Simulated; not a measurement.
# Na4S2O8, a composed functional: a self-consistent calculation at fixed positions

Program: an electronic-structure code (development build), plane waves with its own PAW datasets. The cell is strained, with displaced atoms. It was generated, and needn't be a real material.

## Input

Lengths are in Å, energies in eV and positions fractional. Keys for the starting density, mixing and convergence are left out.

```yaml
crystal:
  lattice:
    - [-4.774642, -0.081573, 2.942104]
    - [4.765207, 0.058379, 2.926301]
    - [0.082864, 5.935257, 2.90989]
  atoms:
    - { symbol: Na, position: [0.557398, 0.432236, 0.242139] }
    - { symbol: Na, position: [0.229845, 0.825648, 0.245043] }
    - { symbol: Na, position: [0.483397, 0.587786, 0.763904] }
    - { symbol: Na, position: [0.797239, 0.185007, 0.748547] }
    - { symbol: S, position: [0.868149, 0.126686, 0.236899] }
    - { symbol: S, position: [0.16048, 0.894378, 0.732481] }
    - { symbol: O, position: [0.736703, 0.157831, 0.093955] }
    - { symbol: O, position: [0.726452, 0.827975, 0.407508] }
    - { symbol: O, position: [0.839666, 0.303153, 0.394561] }
    - { symbol: O, position: [0.157915, 0.245318, 0.105101] }
    - { symbol: O, position: [0.290741, 0.866263, 0.871325] }
    - { symbol: O, position: [0.28076, 0.176647, 0.602402] }
    - { symbol: O, position: [0.134034, 0.68548, 0.608931] }
    - { symbol: O, position: [0.817382, 0.748285, 0.869217] }
kpoints:
  mp_grid: { grid: [4, 4, 3], shift: [0.0, 0.0, 0.5] }
magnetization:
  spin_polarized: false
scf:
  occupations: { method: fermi_dirac }
  lower_state_search: "off"
hamiltonian:
  pseudopotentials: { kind: paw }
  xc:
    exchange: { pbe: { weight: 1.0, kappa: 1.049, mu: 0.1582 } }
    correlation: pbe
basis:
  ecutwfc: 420
```

## Result

- Free energy: -12204.3198 eV per cell, -871.7371 eV per atom (its zero depends on the PAW datasets)
- Energy extrapolated to zero smearing: -12204.3198 eV per cell
- Valence electrons: 96
- k-points at the start of the run: 26
- Spin: not polarised

Electrons near each atom are the smooth valence density's integral over a sphere (radii in Å: Na 1.40, S 1.32, O 0.95). The spheres may overlap, only waves up to 11 Å⁻¹ are summed, and the values aren't ionic charges.

| Atom | Electrons |
|---|---|
| Na 1 | 8.44 |
| Na 2 | 8.38 |
| Na 3 | 8.63 |
| Na 4 | 8.49 |
| S 5 | 10.77 |
| S 6 | 10.98 |
| O 7 | 6.20 |
| O 8 | 5.96 |
| O 9 | 5.79 |
| O 10 | 6.07 |
| O 11 | 6.25 |
| O 12 | 6.17 |
| O 13 | 5.87 |
| O 14 | 5.82 |

Long-wave Fourier components of the smooth valence density, as its integral over the cell times exp(-iG·r), in electrons:

| h k l | d, Å | Re | Im |
|---|---|---|---|
| 0 0 1 | 5.945 | -0.15 | 2.02 |
| 1 -1 0 | 4.768 | -3.11 | -0.01 |
| 1 0 0 | 4.650 | 1.22 | 2.55 |
| 0 1 1 | 4.616 | -8.84 | -0.54 |
| 0 1 0 | 4.588 | 6.31 | -0.34 |
| 1 0 1 | 4.577 | 4.35 | 0.00 |
| 1 -1 -1 | 3.774 | 2.21 | 0.78 |
| 1 -1 1 | 3.667 | 0.53 | 2.88 |
| 1 0 -1 | 3.141 | -5.72 | 0.29 |
| 0 1 2 | 3.117 | -12.0 | -3.58 |
| 0 1 -1 | 3.091 | 11.5 | -1.93 |
| 1 0 2 | 3.074 | -6.63 | -2.65 |
| 0 0 2 | 2.972 | -23.4 | -0.60 |
| 1 1 1 | 2.934 | 2.43 | -4.13 |

This state isn't known to be the ground state.
